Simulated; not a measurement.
# O3VCu, LDA: a self-consistent calculation at fixed positions

Program: an electronic-structure code (development build), plane waves with its own PAW datasets. The cell is a slab in vacuum. It was generated, and needn't be a real material.

## Input

Lengths are in Å, energies in eV and positions fractional. Keys for the starting density, mixing and convergence are left out.

```yaml
crystal:
  lattice:
    - [5.113905, 0.0, 0.0]
    - [-2.83425, 4.52905, 0.0]
    - [0.0, 0.0, 14.848018]
  atoms:
    - { symbol: O, position: [0.084667, 0.408098, 0.113782] }
    - { symbol: V, position: [0.907928, 0.129006, 0.018714] }
    - { symbol: O, position: [0.784714, 0.391304, 0.293852] }
    - { symbol: O, position: [0.518801, 0.675496, 0.313683] }
    - { symbol: Cu, position: [0.521635, 0.374261, 0.172141] }
kpoints:
  mp_grid: { grid: [4, 4, 1], shift: [0.5, 0.5, 0.0] }
magnetization:
  spin_polarized: false
scf:
  occupations: { method: fermi_dirac }
  lower_state_search: "off"
hamiltonian:
  pseudopotentials: { kind: paw }
  xc: lda
basis:
  ecutwfc: 420
```

## Result

- Free energy: -11061.2921 eV per cell, -2212.2584 eV per atom (its zero depends on the PAW datasets)
- Energy extrapolated to zero smearing: -11060.9739 eV per cell
- Valence electrons: 50
- k-points at the start of the run: 8
- Spin: not polarised

Electrons near each atom are the smooth valence density's integral over a sphere (radii in Å: O 0.95, V 1.40, Cu 1.40). The spheres may overlap, only waves up to 11 Å⁻¹ are summed, and the values aren't ionic charges.

| Atom | Electrons |
|---|---|
| O 1 | 5.36 |
| V 2 | 11.78 |
| O 3 | 5.10 |
| O 4 | 5.05 |
| Cu 5 | 17.79 |

Long-wave Fourier components of the smooth valence density, as its integral over the cell times exp(-iG·r), in electrons:

| h k l | d, Å | Re | Im |
|---|---|---|---|
| 0 0 1 | 14.848 | 21.7 | -33.3 |
| 0 0 2 | 7.424 | -6.70 | -16.3 |
| 0 0 3 | 4.949 | -0.87 | -1.14 |
| 1 -1 0 | 4.568 | 8.10 | 2.59 |
| 0 1 0 | 4.529 | -15.6 | -20.8 |
| 1 -1 1 | 4.366 | -1.84 | 0.26 |
| 1 -1 -1 | 4.366 | 10.9 | 12.4 |
| 1 0 0 | 4.335 | -7.23 | 10.5 |
| 0 1 1 | 4.332 | -11.9 | 2.29 |
| 0 1 -1 | 4.332 | 11.8 | -34.0 |
| 1 0 1 | 4.161 | 11.9 | 16.4 |
| 1 0 -1 | 4.161 | -0.53 | -11.1 |
| 1 -1 2 | 3.890 | -7.71 | 10.4 |
| 1 -1 -2 | 3.890 | 2.50 | 22.7 |

This state isn't known to be the ground state.
